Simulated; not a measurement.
# Sn5As5, revPBE: a self-consistent calculation at fixed positions

Program: an electronic-structure code (development build), plane waves with its own PAW datasets. The cell is a slab in vacuum. It was generated, and needn't be a real material.

## Input

Lengths are in Å, energies in eV and positions fractional. Keys for the starting density, mixing and convergence are left out.

```yaml
crystal:
  lattice:
    - [4.007769, 0.0, 0.0]
    - [1.828864, 3.568184, 0.0]
    - [0.0, 0.0, 32.14032409]
  atoms:
    - { symbol: Sn, position: [0.051383, 0.053133, 0.26446529] }
    - { symbol: Sn, position: [0.325879, 0.425674, 0.36817414] }
    - { symbol: Sn, position: [0.709107, 0.745412, 0.47536942] }
    - { symbol: Sn, position: [0.961044, 0.084013, 0.57906748] }
    - { symbol: Sn, position: [0.268124, 0.298247, 0.69356451] }
    - { symbol: As, position: [0.738678, 0.77962, 0.32370951] }
    - { symbol: As, position: [0.068534, 0.012745, 0.42079414] }
    - { symbol: As, position: [0.303526, 0.394271, 0.53068242] }
    - { symbol: As, position: [0.66591, 0.674392, 0.64205154] }
    - { symbol: As, position: [0.987534, 0.996201, 0.73553471] }
kpoints:
  mp_grid: { grid: [5, 5, 1], shift: [0.0, 0.0, 0.0] }
magnetization:
  spin_polarized: false
scf:
  occupations: { method: fermi_dirac }
  lower_state_search: "off"
hamiltonian:
  pseudopotentials: { kind: paw }
  xc: revpbe
efield:
  axis: 3
  dipole_correction: true
  amplitude: -0.101
basis:
  ecutwfc: 420
```

## Result

- Free energy: -54451.3417 eV per cell, -5445.1342 eV per atom (its zero depends on the PAW datasets)
- Energy extrapolated to zero smearing: -54451.2518 eV per cell
- Valence electrons: 145
- k-points at the start of the run: 13
- Spin: not polarised

Electrons near each atom are the smooth valence density's integral over a sphere (radii in Å: Sn 1.40, As 1.40). The spheres may overlap, only waves up to 11 Å⁻¹ are summed, and the values aren't ionic charges.

| Atom | Electrons |
|---|---|
| Sn 1 | 12.02 |
| Sn 2 | 12.25 |
| Sn 3 | 12.13 |
| Sn 4 | 12.11 |
| Sn 5 | 12.30 |
| As 6 | 14.08 |
| As 7 | 14.02 |
| As 8 | 14.03 |
| As 9 | 13.89 |
| As 10 | 13.98 |

Long-wave Fourier components of the smooth valence density, as its integral over the cell times exp(-iG·r), in electrons:

| h k l | d, Å | Re | Im |
|---|---|---|---|
| 0 0 1 | 32.140 | -86.7 | 2.32 |
| 0 0 2 | 16.070 | -9.31 | 1.47 |
| 0 0 3 | 10.713 | 30.5 | -5.85 |
| 0 0 4 | 8.035 | 7.27 | 1.97 |
| 0 0 5 | 6.428 | -19.2 | 6.93 |
| 0 0 6 | 5.357 | -4.02 | -9.06 |
| 0 0 7 | 4.591 | 11.3 | 2.61 |
| 0 0 8 | 4.018 | 2.77 | 1.18 |
| 0 0 9 | 3.571 | -1.55 | 3.85 |
| 0 1 0 | 3.568 | 15.9 | 1.88 |
| 1 0 0 | 3.567 | 21.2 | -2.76 |
| 0 1 1 | 3.546 | 7.66 | -5.50 |
| 0 1 -1 | 3.546 | -9.45 | 0.58 |
| 1 0 1 | 3.545 | -4.15 | 1.48 |

This state isn't known to be the ground state.
